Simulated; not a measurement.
# Ga4Na, PBE: a self-consistent calculation at fixed positions

Program: an electronic-structure code (development build), plane waves with its own PAW datasets. The cell is strained, with displaced atoms. It was generated, and needn't be a real material.

## Input

Lengths are in Å, energies in eV and positions fractional. Keys for the starting density, mixing and convergence are left out.

```yaml
crystal:
  lattice:
    - [-0.215183, 4.315621, -0.146152]
    - [4.315543, -0.215183, 0.074341]
    - [1.951129, 2.24495, -5.673786]
  atoms:
    - { symbol: Ga, position: [0.783373, 0.279328, 0.46642] }
    - { symbol: Ga, position: [0.278737, 0.741946, 0.510812] }
    - { symbol: Na, position: [0.028013, 0.957547, 0.013411] }
    - { symbol: Ga, position: [0.382192, 0.380721, 0.223882] }
    - { symbol: Ga, position: [0.584357, 0.518901, 0.82039] }
kpoints:
  mp_grid: { grid: [5, 5, 3], shift: [0.5, 0.0, 0.0] }
magnetization:
  spin_polarized: false
scf:
  occupations: { method: fermi_dirac }
  lower_state_search: "off"
hamiltonian:
  pseudopotentials: { kind: paw }
  xc: pbe
basis:
  ecutwfc: 420
```

## Result

- Free energy: -16618.6997 eV per cell, -3323.7399 eV per atom (its zero depends on the PAW datasets)
- Energy extrapolated to zero smearing: -16618.6778 eV per cell
- Valence electrons: 61
- k-points at the start of the run: 38
- Spin: not polarised

Electrons near each atom are the smooth valence density's integral over a sphere (radii in Å: Ga 1.40, Na 1.40). The spheres may overlap, only waves up to 11 Å⁻¹ are summed, and the values aren't ionic charges.

| Atom | Electrons |
|---|---|
| Ga 1 | 11.96 |
| Ga 2 | 11.86 |
| Na 3 | 8.25 |
| Ga 4 | 12.22 |
| Ga 5 | 12.03 |

Long-wave Fourier components of the smooth valence density, as its integral over the cell times exp(-iG·r), in electrons:

| h k l | d, Å | Re | Im |
|---|---|---|---|
| 0 0 1 | 5.626 | -7.93 | -3.25 |
| 1 0 1 | 4.101 | -7.20 | -1.65 |
| 0 1 0 | 4.056 | -13.4 | -3.78 |
| 0 1 1 | 3.976 | -6.99 | -1.10 |
| 1 0 0 | 3.925 | -9.07 | -3.10 |
| 1 -1 0 | 3.197 | 5.63 | -4.37 |
| 1 0 2 | 2.921 | 7.23 | -2.93 |
| 1 1 1 | 2.899 | 5.75 | 8.27 |
| 1 -1 1 | 2.869 | 30.8 | -7.22 |
| 0 1 -1 | 2.869 | 12.6 | 2.63 |
| 0 0 2 | 2.813 | 9.14 | 5.22 |
| 0 1 2 | 2.785 | 17.9 | 1.21 |
| 1 0 -1 | 2.737 | 9.22 | 1.47 |
| 1 -1 -1 | 2.699 | 24.3 | -5.70 |

This state isn't known to be the ground state.
